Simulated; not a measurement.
# La2Os3, PBE: a self-consistent calculation at fixed positions

Program: an electronic-structure code (development build), plane waves with its own PAW datasets. The cell is a crystal's, with a point defect. It was generated, and needn't be a real material.

## Input

Lengths are in Å, energies in eV and positions fractional. Keys for the starting density, mixing and convergence are left out.

```yaml
crystal:
  lattice:
    - [0.036579, 3.929379, 3.932367]
    - [3.906598, 0.036456, 3.93249]
    - [3.924033, 3.946937, 0.019022]
  atoms:
    - { symbol: La, position: [0.993492, 0.002093, 0.99336] }
    - { symbol: La, position: [0.279172, 0.226472, 0.253034] }
    - { symbol: Os, position: [0.596329, 0.616367, 0.637983] }
    - { symbol: Os, position: [0.086902, 0.632461, 0.623905] }
    - { symbol: Os, position: [0.597041, 0.124329, 0.629785] }
kpoints:
  mp_grid: { grid: [4, 4, 4], shift: [0.0, 0.0, 0.5] }
magnetization:
  spin_polarized: false
scf:
  occupations: { method: fermi_dirac }
  lower_state_search: "off"
hamiltonian:
  pseudopotentials: { kind: paw }
  xc: pbe
basis:
  ecutwfc: 420
```

## Result

- Free energy: -46652.3129 eV per cell, -9330.4626 eV per atom (its zero depends on the PAW datasets)
- Energy extrapolated to zero smearing: -46652.2400 eV per cell
- Valence electrons: 70
- k-points at the start of the run: 32
- Spin: not polarised

Electrons near each atom are the smooth valence density's integral over a sphere (radii in Å: La 1.40, Os 1.40). The spheres may overlap, only waves up to 11 Å⁻¹ are summed, and the values aren't ionic charges.

| Atom | Electrons |
|---|---|
| La 1 | 8.33 |
| La 2 | 8.34 |
| Os 3 | 14.70 |
| Os 4 | 14.68 |
| Os 5 | 14.71 |

Long-wave Fourier components of the smooth valence density, as its integral over the cell times exp(-iG·r), in electrons:

| h k l | d, Å | Re | Im |
|---|---|---|---|
| 1 1 1 | 4.554 | 0.30 | -3.06 |
| 0 0 1 | 4.525 | -18.6 | 20.6 |
| 0 1 0 | 4.498 | -1.00 | 1.93 |
| 1 0 0 | 4.497 | -4.25 | 1.30 |
| 1 1 0 | 3.923 | -1.54 | 11.5 |
| 1 0 1 | 3.920 | 0.09 | -9.74 |
| 0 1 1 | 3.897 | -0.43 | -11.8 |
| 1 1 2 | 2.783 | 14.8 | 2.23 |
| 2 1 1 | 2.779 | -0.68 | -4.10 |
| 1 2 1 | 2.771 | -1.21 | -1.22 |
| 0 1 -1 | 2.766 | 14.8 | 0.75 |
| 1 0 -1 | 2.758 | 14.6 | 1.33 |
| 1 -1 0 | 2.745 | -1.24 | -3.67 |
| 2 1 2 | 2.376 | 8.19 | -4.59 |

This state isn't known to be the ground state.
